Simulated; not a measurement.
# HO6CaSr2, r2SCAN: a self-consistent calculation at fixed positions

Program: an electronic-structure code (development build), plane waves with its own PAW datasets. The cell is a known structure type with other elements put in, then strained and with its atoms displaced. It was generated, and needn't be a real material.

## Input

Lengths are in Å, energies in eV and positions fractional. Keys for the starting density, mixing and convergence are left out.

```yaml
crystal:
  lattice:
    - [0.003907, 4.081018, 4.045439]
    - [4.039107, 0.038206, 4.011141]
    - [3.986015, 3.993627, 0.091298]
  atoms:
    - { symbol: H, position: [0.96382, 0.074705, 0.969869] }
    - { symbol: O, position: [0.786692, 0.27566, 0.233564] }
    - { symbol: O, position: [0.280406, 0.727036, 0.207049] }
    - { symbol: O, position: [0.283872, 0.761459, 0.689397] }
    - { symbol: O, position: [0.703455, 0.239997, 0.744963] }
    - { symbol: O, position: [0.281921, 0.213759, 0.76563] }
    - { symbol: O, position: [0.800688, 0.682556, 0.273287] }
    - { symbol: Ca, position: [0.478827, 0.482033, 0.510929] }
    - { symbol: Sr, position: [0.259075, 0.230587, 0.255893] }
    - { symbol: Sr, position: [0.774462, 0.745267, 0.730774] }
kpoints:
  mp_grid: { grid: [4, 4, 4], shift: [0.0, 0.5, 0.5] }
magnetization:
  spin_polarized: false
scf:
  occupations: { method: fermi_dirac, width: 0.1134 }
  lower_state_search: "off"
hamiltonian:
  pseudopotentials: { kind: paw }
  xc: r2scan
basis:
  ecutwfc: 500
```

## Result

- Free energy: -12350.6934 eV per cell, -1235.0693 eV per atom (its zero depends on the PAW datasets)
- Energy extrapolated to zero smearing: -12350.4767 eV per cell
- Valence electrons: 67
- k-points at the start of the run: 32
- Spin: not polarised

Electrons near each atom are the smooth valence density's integral over a sphere (radii in Å: H 0.66, O 0.95, Ca 1.40, Sr 1.40). The spheres may overlap, only waves up to 11 Å⁻¹ are summed, and the values aren't ionic charges.

| Atom | Electrons |
|---|---|
| H 1 | 0.33 |
| O 2 | 5.48 |
| O 3 | 5.44 |
| O 4 | 5.53 |
| O 5 | 5.54 |
| O 6 | 5.53 |
| O 7 | 5.42 |
| Ca 8 | 10.50 |
| Sr 9 | 8.01 |
| Sr 10 | 7.98 |

Long-wave Fourier components of the smooth valence density, as its integral over the cell times exp(-iG·r), in electrons:

| h k l | d, Å | Re | Im |
|---|---|---|---|
| 1 1 1 | 4.674 | -10.1 | -1.40 |
| 1 0 0 | 4.668 | -8.08 | -1.26 |
| 0 1 0 | 4.615 | -8.18 | -1.44 |
| 0 0 1 | 4.534 | -8.29 | 0.47 |
| 1 0 1 | 4.016 | 4.97 | -4.19 |
| 0 1 1 | 4.010 | 5.18 | 2.05 |
| 1 1 0 | 3.981 | 4.62 | -0.63 |
| 2 1 1 | 2.873 | 6.58 | -1.85 |
| 1 -1 0 | 2.856 | 4.63 | -4.50 |
| 1 2 1 | 2.846 | 5.63 | 5.01 |
| 1 1 2 | 2.820 | 7.05 | -5.33 |
| 1 0 -1 | 2.805 | 6.00 | 4.06 |
| 0 1 -1 | 2.784 | 5.79 | -5.23 |
| 2 0 1 | 2.446 | 0.16 | -0.95 |

This state isn't known to be the ground state.
